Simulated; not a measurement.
# Ni2SrRu, PBE: a self-consistent calculation at fixed positions

Program: an electronic-structure code (development build), plane waves with its own PAW datasets. The cell is a known structure type with other elements put in, at an estimated volume, with no exact symmetry. It was generated, and needn't be a real material.

## Input

Lengths are in Å, energies in eV and positions fractional. Keys for the starting density, mixing and convergence are left out.

```yaml
crystal:
  lattice:
    - [0.053758, 3.066421, 3.046629]
    - [3.141328, -0.016997, 3.117385]
    - [3.112122, 3.10797, 0.012209]
  atoms:
    - { symbol: Ni, position: [0.218597, 0.248893, 0.26504], spin: 1.44, spin_axis: [0.0, 0.0, 1.0] }
    - { symbol: Ni, position: [0.783959, 0.696244, 0.710498], spin: 1.44, spin_axis: [0.45656, 0.0, 0.88969] }
    - { symbol: Sr, position: [0.509719, 0.441293, 0.55696] }
    - { symbol: Ru, position: [0.98093, 0.015063, 0.977648] }
kpoints:
  mp_grid: { grid: [5, 5, 5], shift: [0.0, 0.5, 0.5] }
magnetization:
  noncollinear: true
  spin_orbit: false
scf:
  occupations: { method: fermi_dirac, width: 0.0334 }
hamiltonian:
  pseudopotentials: { kind: paw }
  xc: pbe
basis:
  ecutwfc: 420
```

## Result

The moments were held by a constraint that the input above leaves out: spin_locking {"lock_directions": true}.

- Free energy: -21098.9674 eV per cell, -5274.7419 eV per atom (its zero depends on the PAW datasets)
- Energy extrapolated to zero smearing: -21098.9581 eV per cell
- Valence electrons: 62
- k-points at the start of the run: 63
- Spin: spinor wavefunctions
- Total spin moment of the cell: about (0.4, 0.0, 1.5) μB

Electrons near each atom are the smooth valence density's integral over a sphere (radii in Å: Ni 1.38, Sr 1.40, Ru 1.40). The spheres may overlap, only waves up to 11 Å⁻¹ are summed, and the values aren't ionic charges. The spin moments are the program's own, under a smooth weight round each atom that overlaps its neighbours', so an atom can show some of a neighbour's spin and they needn't add up to the total.

| Atom | Electrons | Spin moment (x, y, z), μB |
|---|---|---|
| Ni 1 | 17.76 | 0.01, 0.00, 0.35 |
| Ni 2 | 17.78 | 0.15, 0.00, 0.31 |
| Sr 3 | 8.66 | 0.00, 0.00, -0.01 |
| Ru 4 | 15.15 | 0.18, 0.00, 0.77 |

Long-wave Fourier components of the smooth valence density, as its integral over the cell times exp(-iG·r), in electrons:

| h k l | d, Å | Re | Im |
|---|---|---|---|
| 0 1 0 | 3.614 | 1.02 | -3.96 |
| 1 1 1 | 3.587 | 9.06 | 3.04 |
| 0 0 1 | 3.568 | 0.70 | 3.15 |
| 1 0 0 | 3.504 | 11.3 | 1.60 |
| 0 1 1 | 3.099 | -10.5 | -5.95 |
| 1 0 1 | 3.095 | -13.5 | -1.30 |
| 1 1 0 | 3.075 | -12.7 | -2.82 |
| 1 2 1 | 2.213 | 29.3 | 10.1 |
| 0 1 -1 | 2.203 | 31.2 | 2.46 |
| 1 1 2 | 2.199 | 29.4 | 7.65 |
| 1 -1 0 | 2.181 | 29.5 | -3.49 |
| 2 1 1 | 2.161 | 30.5 | 6.69 |
| 1 0 -1 | 2.154 | 29.7 | -1.10 |
| 1 2 2 | 1.882 | -4.83 | -3.12 |
